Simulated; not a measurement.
# Cd2Au2S4Rb2, PBE with spin-orbit coupling: a self-consistent calculation at fixed positions

Program: an electronic-structure code (development build), plane waves with its own PAW datasets. The cell is a known structure type with other elements put in, then strained and with its atoms displaced. It was generated, and needn't be a real material.

## Input

Lengths are in Å, energies in eV and positions fractional. Keys for the starting density, mixing and convergence are left out.

```yaml
crystal:
  lattice:
    - [6.534959, -0.014006, -0.064508]
    - [3.282431, -6.862092, -0.018476]
    - [0.059154, 0.011836, -5.915011]
  atoms:
    - { symbol: Cd, position: [0.751006, 0.008627, 0.519284] }
    - { symbol: Cd, position: [0.239822, 0.011461, 0.507877] }
    - { symbol: Au, position: [0.47713, 0.026696, 0.973348] }
    - { symbol: Au, position: [0.006741, 0.02641, 0.98381] }
    - { symbol: S, position: [0.62423, 0.792746, 0.762192] }
    - { symbol: S, position: [0.939196, 0.194821, 0.720837] }
    - { symbol: S, position: [0.392475, 0.227023, 0.278955] }
    - { symbol: S, position: [0.110416, 0.795793, 0.343436] }
    - { symbol: Rb, position: [0.278467, 0.490987, 0.756642] }
    - { symbol: Rb, position: [0.757557, 0.50681, 0.215996] }
kpoints:
  mp_grid: { grid: [3, 3, 3], shift: [0.0, 0.5, 0.0] }
magnetization:
  noncollinear: true
  spin_orbit: true
scf:
  occupations: { method: fermi_dirac, width: 0.0197 }
hamiltonian:
  pseudopotentials: { kind: paw_fr }
  xc: pbe
basis:
  ecutwfc: 420
```

## Result

- Free energy: -53035.2930 eV per cell, -5303.5293 eV per atom (its zero depends on the PAW datasets)
- Energy extrapolated to zero smearing: -53035.2930 eV per cell
- Valence electrons: 120
- k-points at the start of the run: 14
- Spin: spinor wavefunctions, with every site's spin moment under 0.01 μB

Electrons near each atom are the smooth valence density's integral over a sphere (radii in Å: Cd 1.40, Au 1.40, S 1.32, Rb 1.40). The spheres may overlap, only waves up to 11 Å⁻¹ are summed, and the values aren't ionic charges.

| Atom | Electrons |
|---|---|
| Cd 1 | 18.83 |
| Cd 2 | 19.02 |
| Au 3 | 18.30 |
| Au 4 | 18.25 |
| S 5 | 5.77 |
| S 6 | 6.24 |
| S 7 | 5.43 |
| S 8 | 5.41 |
| Rb 9 | 7.45 |
| Rb 10 | 7.44 |

Long-wave Fourier components of the smooth valence density, as its integral over the cell times exp(-iG·r), in electrons:

| h k l | d, Å | Re | Im |
|---|---|---|---|
| 0 1 0 | 6.855 | 60.9 | -8.11 |
| 0 0 1 | 5.914 | -4.82 | 8.44 |
| 1 1 0 | 5.908 | 0.26 | -3.06 |
| 1 0 0 | 5.888 | 1.48 | -3.89 |
| 0 1 -1 | 4.487 | -6.05 | -10.9 |
| 0 1 1 | 4.469 | -5.05 | 4.25 |
| 1 0 1 | 4.214 | -1.33 | -0.58 |
| 1 1 1 | 4.214 | -5.83 | -5.33 |
| 1 1 -1 | 4.146 | -0.54 | -4.42 |
| 1 0 -1 | 4.132 | -4.43 | 1.06 |
| 1 2 0 | 3.753 | 0.37 | -2.74 |
| 1 -1 0 | 3.737 | 5.12 | -2.17 |
| 0 2 0 | 3.428 | 51.8 | -11.6 |
| 2 1 0 | 3.267 | 16.9 | -6.12 |

This state isn't known to be the ground state.
